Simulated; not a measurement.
# Se6B2Ge2, PBE0: a self-consistent calculation at fixed positions

Program: an electronic-structure code (development build), plane waves with its own PAW datasets. The cell is a known structure type with other elements put in, then strained and with its atoms displaced. It was generated, and needn't be a real material.

## Input

Lengths are in Å, energies in eV and positions fractional. Keys for the starting density, mixing and convergence are left out.

```yaml
crystal:
  lattice:
    - [-2.768524, -0.006997, 6.226823]
    - [6.034175, -0.009477, 0.016182]
    - [1.62352, 5.937502, 3.110794]
  atoms:
    - { symbol: Se, position: [0.092123, 0.113804, 0.853514] }
    - { symbol: Se, position: [0.947723, 0.463455, 0.131683] }
    - { symbol: B, position: [0.720404, 0.796655, 0.055361] }
    - { symbol: B, position: [0.776755, 0.34521, 0.94864] }
    - { symbol: Se, position: [0.515162, 0.964754, 0.100308] }
    - { symbol: Se, position: [0.618473, 0.559381, 0.906115] }
    - { symbol: Se, position: [0.682949, 0.578986, 0.330312] }
    - { symbol: Se, position: [0.024605, 0.413516, 0.680618] }
    - { symbol: Ge, position: [0.110119, 0.092158, 0.356995] }
    - { symbol: Ge, position: [0.4619, 0.941169, 0.658713] }
kpoints:
  mp_grid: { grid: [2, 2, 2], shift: [0, 0, 0] }
magnetization:
  spin_polarized: false
scf:
  occupations: { method: cold, width: 0.0479 }
hamiltonian:
  pseudopotentials: { kind: paw }
  xc: pbe0
basis:
  ecutwfc: 420
```

## Result

The hybrid ran on the mesh above. Its free energy and density were then corrected to a 3×4×3 mesh, by adding the change that a PBE run showed between the two meshes.

- Free energy: -41723.2332 eV per cell, -4172.3233 eV per atom (its zero depends on the PAW datasets)
- Valence electrons: 130
- k-points at the start of the run: 8
- Spin: not polarised

Electrons near each atom are the smooth valence density's integral over a sphere (radii in Å: Se 1.40, B 1.15, Ge 1.40). The spheres may overlap, only waves up to 11 Å⁻¹ are summed, and the values aren't ionic charges.

| Atom | Electrons |
|---|---|
| Se 1 | 15.15 |
| Se 2 | 15.11 |
| B 3 | 3.19 |
| B 4 | 3.33 |
| Se 5 | 15.27 |
| Se 6 | 15.28 |
| Se 7 | 15.21 |
| Se 8 | 15.37 |
| Ge 9 | 12.20 |
| Ge 10 | 12.22 |

Long-wave Fourier components of the smooth valence density, as its integral over the cell times exp(-iG·r), in electrons:

| h k l | d, Å | Re | Im |
|---|---|---|---|
| 0 0 1 | 5.946 | 19.0 | 1.46 |
| 1 0 0 | 5.530 | 6.32 | 12.3 |
| 1 0 1 | 5.513 | 8.15 | 15.5 |
| 1 -1 0 | 5.339 | 0.06 | 0.59 |
| 0 1 0 | 5.015 | -5.72 | -6.50 |
| 0 1 1 | 4.999 | 3.96 | 4.68 |
| 1 -1 1 | 3.975 | -15.5 | -3.45 |
| 1 -1 -1 | 3.970 | 10.5 | 3.25 |
| 1 1 1 | 3.492 | -1.74 | -3.08 |
| 1 0 -1 | 3.350 | -17.2 | 7.71 |
| 1 0 2 | 3.340 | -15.4 | 10.5 |
| 2 -1 0 | 3.231 | 16.5 | 9.51 |
| 2 -1 1 | 3.229 | -16.3 | -5.73 |
| 0 1 -1 | 3.226 | -10.6 | -2.63 |

This state isn't known to be the ground state.
